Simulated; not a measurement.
# Rh8V8, a composed functional: a self-consistent calculation at fixed positions

Program: an electronic-structure code (development build), plane waves with its own PAW datasets. The cell is a known structure type with other elements put in, then strained and with its atoms displaced. It was generated, and needn't be a real material.

## Input

Lengths are in Å, energies in eV and positions fractional. Keys for the starting density, mixing and convergence are left out.

```yaml
crystal:
  lattice:
    - [3.761827, 3.065338, -0.005185]
    - [3.701155, -2.991997, 0.048279]
    - [-0.05277, 0.079138, -9.154058]
  atoms:
    - { symbol: Rh, position: [0.112776, 0.877807, 0.723308] }
    - { symbol: Rh, position: [0.901911, 0.103361, 0.217446] }
    - { symbol: Rh, position: [0.654076, 0.34832, 0.717468] }
    - { symbol: Rh, position: [0.349685, 0.659333, 0.232997] }
    - { symbol: Rh, position: [0.410435, 0.130441, 0.555221] }
    - { symbol: Rh, position: [0.601146, 0.849597, 0.052662] }
    - { symbol: Rh, position: [0.846086, 0.588017, 0.563373] }
    - { symbol: Rh, position: [0.131932, 0.375009, 0.04876] }
    - { symbol: V, position: [0.117996, 0.877639, 0.993052] }
    - { symbol: V, position: [0.889373, 0.105955, 0.498394] }
    - { symbol: V, position: [0.640793, 0.339493, 0.005645] }
    - { symbol: V, position: [0.350308, 0.661537, 0.505116] }
    - { symbol: V, position: [0.415086, 0.130983, 0.29251] }
    - { symbol: V, position: [0.595128, 0.85126, 0.776952] }
    - { symbol: V, position: [0.84395, 0.622807, 0.272046] }
    - { symbol: V, position: [0.154741, 0.388415, 0.764704] }
kpoints:
  mp_grid: { grid: [4, 4, 2], shift: [0.0, 0.5, 0.0] }
magnetization:
  spin_polarized: false
scf:
  occupations: { method: methfessel_paxton, width: 0.0124 }
  lower_state_search: "off"
hamiltonian:
  pseudopotentials: { kind: paw }
  xc: { exchange: r2scan, correlation: pbe }
basis:
  ecutwfc: 500
```

## Result

- Free energy: -74648.5010 eV per cell, -4665.5313 eV per atom (its zero depends on the PAW datasets)
- Energy extrapolated to zero smearing: -74648.5010 eV per cell
- Valence electrons: 240
- k-points at the start of the run: 16
- Spin: not polarised

Electrons near each atom are the smooth valence density's integral over a sphere (radii in Å: Rh 1.40, V 1.40). The spheres may overlap, only waves up to 11 Å⁻¹ are summed, and the values aren't ionic charges.

| Atom | Electrons |
|---|---|
| Rh 1 | 17.05 |
| Rh 2 | 17.01 |
| Rh 3 | 17.39 |
| Rh 4 | 17.01 |
| Rh 5 | 17.19 |
| Rh 6 | 17.02 |
| Rh 7 | 17.24 |
| Rh 8 | 16.89 |
| V 9 | 12.73 |
| V 10 | 12.78 |
| V 11 | 12.61 |
| V 12 | 12.74 |
| V 13 | 12.60 |
| V 14 | 12.72 |
| V 15 | 12.63 |
| V 16 | 12.78 |

Long-wave Fourier components of the smooth valence density, as the integral over the cell of the density times exp(-iG·r), in electrons:

| h k l | d, Å | Re | Im |
|---|---|---|---|
| 0 0 1 | 9.152 | -2.12 | 2.19 |
| 1 0 0 | 4.749 | -2.85 | 1.10 |
| 0 1 0 | 4.657 | 4.00 | 2.38 |
| 0 0 2 | 4.576 | -6.83 | -40.1 |
| 1 0 1 | 4.226 | 2.55 | -2.50 |
| 1 0 -1 | 4.204 | 3.74 | -2.68 |
| 0 1 -1 | 4.186 | -3.03 | 5.34 |
| 0 1 1 | 4.116 | 3.73 | -1.32 |
| 1 1 0 | 3.731 | 3.42 | -4.53 |
| 1 1 -1 | 3.469 | -0.17 | 0.15 |
| 1 1 1 | 3.441 | -1.23 | -1.20 |
| 1 0 2 | 3.306 | 2.83 | -2.04 |
| 0 1 -2 | 3.299 | 2.41 | -7.65 |
| 1 0 -2 | 3.285 | -6.34 | 2.86 |

This state isn't known to be the ground state.
